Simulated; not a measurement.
# Te4CdAl2, PBE: a self-consistent calculation at fixed positions

Program: an electronic-structure code (development build), plane waves with its own PAW datasets. The cell matches entry 1537370 of the Crystallography Open Database, at 0.986 times its volume per atom.

## Input

Lengths are in Å, energies in eV and positions fractional. Keys for the starting density, mixing and convergence are left out.

```yaml
crystal:
  lattice:
    - [0.0, 5.982947, 0.0]
    - [5.982947, 0.0, 0.0]
    - [2.991473, 2.991473, -6.076508]
  atoms:
    - { symbol: Te, position: [0.375, 0.375, 0.75] }
    - { symbol: Te, position: [0.625, 0.125, 0.25] }
    - { symbol: Te, position: [0.875, 0.875, 0.75] }
    - { symbol: Te, position: [0.125, 0.625, 0.25] }
    - { symbol: Cd, position: [0.0, 0.0, 0.0] }
    - { symbol: Al, position: [0.75, 0.25, 0.5] }
    - { symbol: Al, position: [0.5, 0.5, 0.0] }
kpoints:
  mp_grid: { grid: [4, 4, 3], shift: [0.5, 0.5, 0.0] }
magnetization:
  spin_polarized: false
scf:
  occupations: { method: fermi_dirac }
  lower_state_search: "off"
hamiltonian:
  pseudopotentials: { kind: paw }
  xc: pbe
basis:
  ecutwfc: 420
```

## Result

- Free energy: -37251.5468 eV per cell, -5321.6495 eV per atom (its zero depends on the PAW datasets)
- Energy extrapolated to zero smearing: -37251.5468 eV per cell
- Valence electrons: 90
- k-points at the start of the run: 24
- Spin: not polarised

Electrons near each atom are the smooth valence density's integral over a sphere (radii in Å: Te 1.40, Cd 1.40, Al 1.40). The spheres may overlap, only waves up to 11 Å⁻¹ are summed, and the values aren't ionic charges.

| Atom | Electrons |
|---|---|
| Te 1 | 14.27 |
| Te 2 | 14.27 |
| Te 3 | 14.27 |
| Te 4 | 14.27 |
| Cd 5 | 19.05 |
| Al 6 | 2.14 |
| Al 7 | 2.13 |

Long-wave Fourier components of the smooth valence density, as its integral over the cell times exp(-iG·r), in electrons:

| h k l | d, Å | Re | Im |
|---|---|---|---|
| 0 0 1 | 6.077 | 17.8 | 0.00 |
| 0 1 1 | 5.368 | 15.6 | 1.65 |
| 1 0 1 | 5.368 | 15.6 | -1.65 |
| 0 1 0 | 5.368 | 15.6 | -1.65 |
| 1 0 0 | 5.368 | 15.6 | 1.65 |
| 1 1 1 | 4.231 | 15.9 | 0.00 |
| 1 -1 0 | 4.231 | 15.9 | 0.00 |
| 1 1 0 | 3.472 | 16.3 | 42.3 |
| 1 -1 1 | 3.472 | 16.3 | 42.3 |
| 1 -1 -1 | 3.472 | 16.3 | -42.3 |
| 1 1 2 | 3.472 | 16.3 | -42.3 |
| 0 1 2 | 3.354 | 13.7 | -0.56 |
| 1 0 2 | 3.354 | 13.7 | 0.56 |
| 0 1 -1 | 3.354 | 13.7 | 0.56 |

This state isn't known to be the ground state.
